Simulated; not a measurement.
# FeSc3C4, r2SCAN: a self-consistent calculation at fixed positions

Program: an electronic-structure code (development build), plane waves with its own PAW datasets. The cell is disordered. It was generated, and needn't be a real material.

## Input

Lengths are in Å, energies in eV and positions fractional. Keys for the starting density, mixing and convergence are left out.

```yaml
crystal:
  lattice:
    - [4.934306, -0.056385, -0.333769]
    - [-0.874503, 4.471626, 0.562539]
    - [-0.097561, -0.136615, 4.53689]
  atoms:
    - { symbol: Fe, position: [0.321085, 0.143786, 0.641863] }
    - { symbol: Sc, position: [0.455009, 0.467908, 0.097833] }
    - { symbol: Sc, position: [0.761165, 0.907598, 0.70194] }
    - { symbol: Sc, position: [0.062948, 0.80089, 0.236213] }
    - { symbol: C, position: [0.524752, 0.002615, 0.262446] }
    - { symbol: C, position: [0.890464, 0.317361, 0.387764] }
    - { symbol: C, position: [0.151971, 0.706557, 0.772651] }
    - { symbol: C, position: [0.366661, 0.593597, 0.549559] }
kpoints:
  mp_grid: { grid: [4, 4, 4], shift: [0.0, 0.0, 0.5] }
magnetization:
  spin_polarized: false
scf:
  occupations: { method: fermi_dirac, width: 0.0178 }
  lower_state_search: "off"
hamiltonian:
  pseudopotentials: { kind: paw }
  xc: r2scan
basis:
  ecutwfc: 500
```

## Result

- Free energy: -11907.5942 eV per cell, -1488.4493 eV per atom (its zero depends on the PAW datasets)
- Energy extrapolated to zero smearing: -11907.5906 eV per cell
- Valence electrons: 65
- k-points at the start of the run: 32
- Spin: not polarised

Electrons near each atom are the smooth valence density's integral over a sphere (radii in Å: Fe 1.40, Sc 1.40, C 1.06). The spheres may overlap, only waves up to 11 Å⁻¹ are summed, and the values aren't ionic charges.

| Atom | Electrons |
|---|---|
| Fe 1 | 16.00 |
| Sc 2 | 9.82 |
| Sc 3 | 9.96 |
| Sc 4 | 10.00 |
| C 5 | 3.57 |
| C 6 | 3.40 |
| C 7 | 3.78 |
| C 8 | 3.81 |

Long-wave Fourier components of the smooth valence density, as its integral over the cell times exp(-iG·r), in electrons:

| h k l | d, Å | Re | Im |
|---|---|---|---|
| 1 0 0 | 4.824 | -6.67 | -12.3 |
| 0 0 1 | 4.507 | -8.80 | 4.35 |
| 0 1 0 | 4.474 | 8.18 | 1.86 |
| 1 -1 0 | 3.672 | 9.16 | -8.87 |
| 1 0 -1 | 3.415 | -3.49 | 7.02 |
| 0 1 1 | 3.312 | -4.12 | 14.9 |
| 1 0 1 | 3.184 | 1.16 | -0.65 |
| 0 1 -1 | 3.054 | -13.8 | -4.48 |
| 1 -1 -1 | 3.030 | 3.54 | -4.50 |
| 1 1 0 | 2.992 | -2.51 | 11.2 |
| 1 -1 1 | 2.694 | 0.03 | 7.38 |
| 1 1 1 | 2.505 | 9.68 | -9.69 |
| 1 1 -1 | 2.481 | 8.88 | 16.6 |
| 2 0 0 | 2.412 | -1.96 | 8.80 |

This state isn't known to be the ground state.
